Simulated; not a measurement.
# B4Co3Y2, PBE: a self-consistent calculation at fixed positions

Program: an electronic-structure code (development build), plane waves with its own PAW datasets. The cell is a crystal's, with a point defect. It was generated, and needn't be a real material.

## Input

Lengths are in Å, energies in eV and positions fractional. Keys for the starting density, mixing and convergence are left out.

```yaml
crystal:
  lattice:
    - [-0.046654, 7.096811, 0.09103]
    - [3.568315, -0.023327, -0.006836]
    - [1.781455, 1.702882, -4.724587]
  atoms:
    - { symbol: B, position: [0.215106, 0.27334, 0.237543] }
    - { symbol: B, position: [0.622465, 0.28431, 0.274754] }
    - { symbol: B, position: [0.300572, 0.577354, 0.769027] }
    - { symbol: B, position: [0.827418, 0.61884, 0.73726] }
    - { symbol: Co, position: [0.871475, 0.260812, 0.49541] }
    - { symbol: Co, position: [0.114725, 0.786572, 0.484159] }
    - { symbol: Co, position: [0.627932, 0.747064, 0.518882] }
    - { symbol: "Y", position: [0.927738, 0.98598, 0.042595] }
    - { symbol: "Y", position: [0.471626, 0.960884, 0.005025] }
kpoints:
  mp_grid: { grid: [3, 5, 4], shift: [0.5, 0.0, 0.0] }
magnetization:
  spin_polarized: false
scf:
  occupations: { method: fermi_dirac }
  lower_state_search: "off"
hamiltonian:
  pseudopotentials: { kind: paw }
  xc: pbe
basis:
  ecutwfc: 420
```

## Result

- Free energy: -23698.0291 eV per cell, -2633.1143 eV per atom (its zero depends on the PAW datasets)
- Energy extrapolated to zero smearing: -23697.9091 eV per cell
- Valence electrons: 85
- k-points at the start of the run: 31
- Spin: not polarised

Electrons near each atom are the smooth valence density's integral over a sphere (radii in Å: B 1.15, Co 1.39, Y 1.40). The spheres may overlap, only waves up to 11 Å⁻¹ are summed, and the values aren't ionic charges.

| Atom | Electrons |
|---|---|
| B 1 | 2.93 |
| B 2 | 2.68 |
| B 3 | 2.43 |
| B 4 | 2.92 |
| Co 5 | 17.10 |
| Co 6 | 17.21 |
| Co 7 | 17.17 |
| Y 8 | 9.07 |
| Y 9 | 9.08 |

Long-wave Fourier components of the smooth valence density, as its integral over the cell times exp(-iG·r), in electrons:

| h k l | d, Å | Re | Im |
|---|---|---|---|
| 1 0 0 | 6.701 | 10.2 | 13.9 |
| 0 0 1 | 4.743 | -29.4 | -2.49 |
| 1 0 1 | 4.662 | -13.5 | -13.3 |
| 1 0 -1 | 3.382 | -9.11 | -7.03 |
| 2 0 0 | 3.351 | 6.28 | -6.34 |
| 0 1 1 | 3.344 | 4.05 | -14.9 |
| 0 1 0 | 3.336 | 10.5 | 13.5 |
| 2 0 1 | 3.295 | 5.63 | 17.6 |
| 1 -1 0 | 3.152 | -6.10 | 7.24 |
| 1 1 1 | 3.123 | -8.11 | 8.03 |
| 1 -1 -1 | 2.875 | 7.90 | -3.30 |
| 1 1 0 | 2.844 | 8.69 | -9.11 |
| 2 -1 0 | 2.532 | -23.0 | -2.25 |
| 1 0 2 | 2.511 | 11.6 | 11.9 |

This state isn't known to be the ground state.
